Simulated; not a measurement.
# Y3Ag3Mg3, PBE with spin-orbit coupling: a self-consistent calculation at fixed positions

Program: an electronic-structure code (development build), plane waves with its own PAW datasets. The cell is strained, with displaced atoms. It was generated, and needn't be a real material.

## Input

Lengths are in Å, energies in eV and positions fractional. Keys for the starting density, mixing and convergence are left out.

```yaml
crystal:
  lattice:
    - [3.720486, 6.449663, 0.000831]
    - [-3.725449, 6.452528, 0.001346]
    - [-0.000278, 0.000679, 4.0279]
  atoms:
    - { symbol: "Y", position: [0.605857, 0.3944, 0.447911] }
    - { symbol: "Y", position: [0.392861, 0.99354, 0.470563] }
    - { symbol: "Y", position: [0.968234, 0.585076, 0.455372] }
    - { symbol: Ag, position: [0.299896, 0.35793, 0.018236] }
    - { symbol: Ag, position: [0.676456, 0.663943, 0.0021] }
    - { symbol: Ag, position: [0.024743, 0.983897, 0.527633] }
    - { symbol: Mg, position: [0.241106, 0.790122, 0.974413] }
    - { symbol: Mg, position: [0.744022, 0.00627, 0.976562] }
    - { symbol: Mg, position: [0.031953, 0.254798, 0.988511] }
kpoints:
  mp_grid: { grid: [3, 3, 5], shift: [0.5, 0.0, 0.0] }
magnetization:
  noncollinear: true
  spin_orbit: true
scf:
  occupations: { method: fermi_dirac }
hamiltonian:
  pseudopotentials: { kind: paw_fr }
  xc: pbe
basis:
  ecutwfc: 420
```

## Result

- Free energy: -40099.3020 eV per cell, -4455.4780 eV per atom (its zero depends on the PAW datasets)
- Energy extrapolated to zero smearing: -40099.1794 eV per cell
- Valence electrons: 120
- k-points at the start of the run: 23
- Spin: spinor wavefunctions, with every site's spin moment under 0.01 μB

Electrons near each atom are the smooth valence density's integral over a sphere (radii in Å: Y 1.40, Ag 1.40, Mg 1.40). The spheres may overlap, only waves up to 11 Å⁻¹ are summed, and the values aren't ionic charges.

| Atom | Electrons |
|---|---|
| Y 1 | 8.83 |
| Y 2 | 8.93 |
| Y 3 | 8.96 |
| Ag 4 | 18.24 |
| Ag 5 | 18.30 |
| Ag 6 | 18.32 |
| Mg 7 | 9.24 |
| Mg 8 | 9.04 |
| Mg 9 | 9.26 |

Long-wave Fourier components of the smooth valence density, as its integral over the cell times exp(-iG·r), in electrons:

| h k l | d, Å | Re | Im |
|---|---|---|---|
| 0 1 0 | 6.451 | 2.63 | 1.86 |
| 1 1 0 | 6.451 | -1.04 | -5.59 |
| 1 0 0 | 6.447 | 7.79 | -3.74 |
| 0 0 1 | 4.028 | 18.9 | -1.75 |
| 1 2 0 | 3.725 | 33.7 | 2.27 |
| 1 -1 0 | 3.723 | 26.6 | -1.08 |
| 2 1 0 | 3.723 | 19.8 | -4.57 |
| 1 1 1 | 3.417 | -17.9 | 6.16 |
| 0 1 1 | 3.417 | -18.7 | 6.19 |
| 0 1 -1 | 3.416 | -14.4 | -7.26 |
| 1 1 -1 | 3.416 | -19.4 | -3.69 |
| 1 0 1 | 3.416 | -12.7 | 3.24 |
| 1 0 -1 | 3.416 | -12.9 | -5.29 |
| 0 2 0 | 3.226 | 7.19 | 8.34 |

This state isn't known to be the ground state.
